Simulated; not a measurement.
# Bi4Zn2Zr8, PBE: a self-consistent calculation at fixed positions

Program: an electronic-structure code (development build), plane waves with its own PAW datasets. The cell is a known structure type with other elements put in, then strained and with its atoms displaced. It was generated, and needn't be a real material.

## Input

Lengths are in Å, energies in eV and positions fractional. Keys for the starting density, mixing and convergence are left out.

```yaml
crystal:
  lattice:
    - [2.585418, 4.44845, 0.010783]
    - [2.601592, -4.457878, -0.003779]
    - [-0.019806, -0.024004, -14.726087]
  atoms:
    - { symbol: Bi, position: [0.204866, 0.908088, 0.613518] }
    - { symbol: Bi, position: [0.783435, 0.093431, 0.091086] }
    - { symbol: Bi, position: [0.901821, 0.252932, 0.394592] }
    - { symbol: Bi, position: [0.077476, 0.724207, 0.886693] }
    - { symbol: Zn, position: [0.196358, 0.836638, 0.752855] }
    - { symbol: Zn, position: [0.816734, 0.173166, 0.250495] }
    - { symbol: Zr, position: [0.927599, 0.247383, 0.612843] }
    - { symbol: Zr, position: [0.116272, 0.769743, 0.110191] }
    - { symbol: Zr, position: [0.242417, 0.938948, 0.399352] }
    - { symbol: Zr, position: [0.791687, 0.124385, 0.906894] }
    - { symbol: Zr, position: [0.60784, 0.610697, 0.49648] }
    - { symbol: Zr, position: [0.443284, 0.398309, 0.00364] }
    - { symbol: Zr, position: [0.478306, 0.462923, 0.754062] }
    - { symbol: Zr, position: [0.549267, 0.518603, 0.243544] }
kpoints:
  mp_grid: { grid: [4, 4, 2], shift: [0.5, 0.5, 0.5] }
magnetization:
  spin_polarized: false
scf:
  occupations: { method: fermi_dirac }
  lower_state_search: "off"
hamiltonian:
  pseudopotentials: { kind: paw }
  xc: pbe
basis:
  ecutwfc: 420
```

## Result

- Free energy: -89684.7930 eV per cell, -6406.0566 eV per atom (its zero depends on the PAW datasets)
- Energy extrapolated to zero smearing: -89684.5014 eV per cell
- Valence electrons: 180
- k-points at the start of the run: 16
- Spin: not polarised

Electrons near each atom are the smooth valence density's integral over a sphere (radii in Å: Bi 1.40, Zn 1.40, Zr 1.40). The spheres may overlap, only waves up to 11 Å⁻¹ are summed, and the values aren't ionic charges.

| Atom | Electrons |
|---|---|
| Bi 1 | 13.35 |
| Bi 2 | 13.18 |
| Bi 3 | 13.23 |
| Bi 4 | 13.35 |
| Zn 5 | 12.61 |
| Zn 6 | 11.94 |
| Zr 7 | 10.01 |
| Zr 8 | 9.97 |
| Zr 9 | 9.99 |
| Zr 10 | 10.13 |
| Zr 11 | 9.93 |
| Zr 12 | 9.97 |
| Zr 13 | 9.86 |
| Zr 14 | 9.84 |

Long-wave Fourier components of the smooth valence density, as its integral over the cell times exp(-iG·r), in electrons:

| h k l | d, Å | Re | Im |
|---|---|---|---|
| 0 0 1 | 14.726 | 2.15 | 1.37 |
| 0 0 2 | 7.363 | 1.08 | -0.10 |
| 0 0 3 | 4.909 | 2.41 | -3.61 |
| 0 1 0 | 4.489 | 11.3 | -4.11 |
| 1 0 0 | 4.475 | 17.0 | 2.70 |
| 1 -1 0 | 4.453 | -15.0 | -4.70 |
| 0 1 -1 | 4.295 | 17.4 | 2.97 |
| 0 1 1 | 4.293 | -21.0 | 1.31 |
| 1 0 -1 | 4.287 | -27.7 | 3.40 |
| 1 0 1 | 4.277 | 25.0 | 8.68 |
| 1 -1 -1 | 4.266 | -22.6 | 2.07 |
| 1 -1 1 | 4.259 | 16.7 | 0.96 |
| 0 1 -2 | 3.834 | 0.33 | 4.37 |
| 0 1 2 | 3.832 | 4.22 | -8.33 |

This state isn't known to be the ground state.
